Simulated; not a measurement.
# Bi2Fe2O6, LDA: a self-consistent calculation at fixed positions

Program: an electronic-structure code (development build), plane waves with its own PAW datasets. The cell matches entry 2102914 of the Crystallography Open Database, at 0.985 times its volume per atom.

## Input

Lengths are in Å, energies in eV and positions fractional. Keys for the starting density, mixing and convergence are left out.

```yaml
crystal:
  lattice:
    - [2.78545517, 1.60818769, 4.62332568]
    - [-2.78545517, 1.60818769, 4.62332568]
    - [0.0, -3.21636542, 4.62332568]
  atoms:
    - { symbol: Bi, position: [0.0, 0.0, 0.0] }
    - { symbol: Bi, position: [0.5, 0.5, 0.5] }
    - { symbol: Fe, position: [0.22155, 0.22155, 0.22155] }
    - { symbol: Fe, position: [0.72155, 0.72155, 0.72155] }
    - { symbol: O, position: [0.40199, 0.52229, 0.93589] }
    - { symbol: O, position: [0.93589, 0.40199, 0.52229] }
    - { symbol: O, position: [0.52229, 0.93589, 0.40199] }
    - { symbol: O, position: [0.43589, 0.02229, 0.90199] }
    - { symbol: O, position: [0.02229, 0.90199, 0.43589] }
    - { symbol: O, position: [0.90199, 0.43589, 0.02229] }
kpoints:
  mp_grid: { grid: [4, 4, 4], shift: [0.0, 0.0, 0.0] }
magnetization:
  spin_polarized: false
scf:
  occupations: { method: fermi_dirac, width: 0.0605 }
  lower_state_search: "off"
hamiltonian:
  pseudopotentials: { kind: paw }
  xc: lda
basis:
  ecutwfc: 420
```

## Result

- Free energy: -36338.6931 eV per cell, -3633.8693 eV per atom (its zero depends on the PAW datasets)
- Energy extrapolated to zero smearing: -36338.6196 eV per cell
- Valence electrons: 98
- k-points at the start of the run: 13
- Spin: not polarised

Electrons near each atom are the smooth valence density's integral over a sphere (radii in Å: Bi 1.40, Fe 1.40, O 0.95). The spheres may overlap, only waves up to 11 Å⁻¹ are summed, and the values aren't ionic charges.

| Atom | Electrons |
|---|---|
| Bi 1 | 12.65 |
| Bi 2 | 12.65 |
| Fe 3 | 16.17 |
| Fe 4 | 16.17 |
| O 5 | 5.59 |
| O 6 | 5.59 |
| O 7 | 5.59 |
| O 8 | 5.59 |
| O 9 | 5.59 |
| O 10 | 5.59 |

Long-wave Fourier components of the smooth valence density, as its integral over the cell times exp(-iG·r), in electrons:

| h k l | d, Å | Re | Im |
|---|---|---|---|
| 1 0 1 | 3.960 | -10.4 | -15.6 |
| 0 1 1 | 3.960 | -10.4 | -15.6 |
| 1 1 0 | 3.960 | -10.4 | -15.6 |
| 1 1 2 | 2.816 | 26.6 | 8.33 |
| 1 2 1 | 2.816 | 26.6 | 8.33 |
| 2 1 1 | 2.816 | 26.6 | 8.33 |
| 1 -1 0 | 2.785 | 26.8 | 0.00 |
| 0 1 -1 | 2.785 | 26.8 | 0.00 |
| 1 0 -1 | 2.785 | 26.8 | 0.00 |
| 0 1 2 | 2.386 | -8.07 | 6.63 |
| 0 2 1 | 2.386 | 8.07 | -6.63 |
| 1 0 2 | 2.386 | 8.07 | -6.63 |
| 2 0 1 | 2.386 | -8.07 | 6.63 |
| 2 1 0 | 2.386 | 8.07 | -6.63 |

This state isn't known to be the ground state.
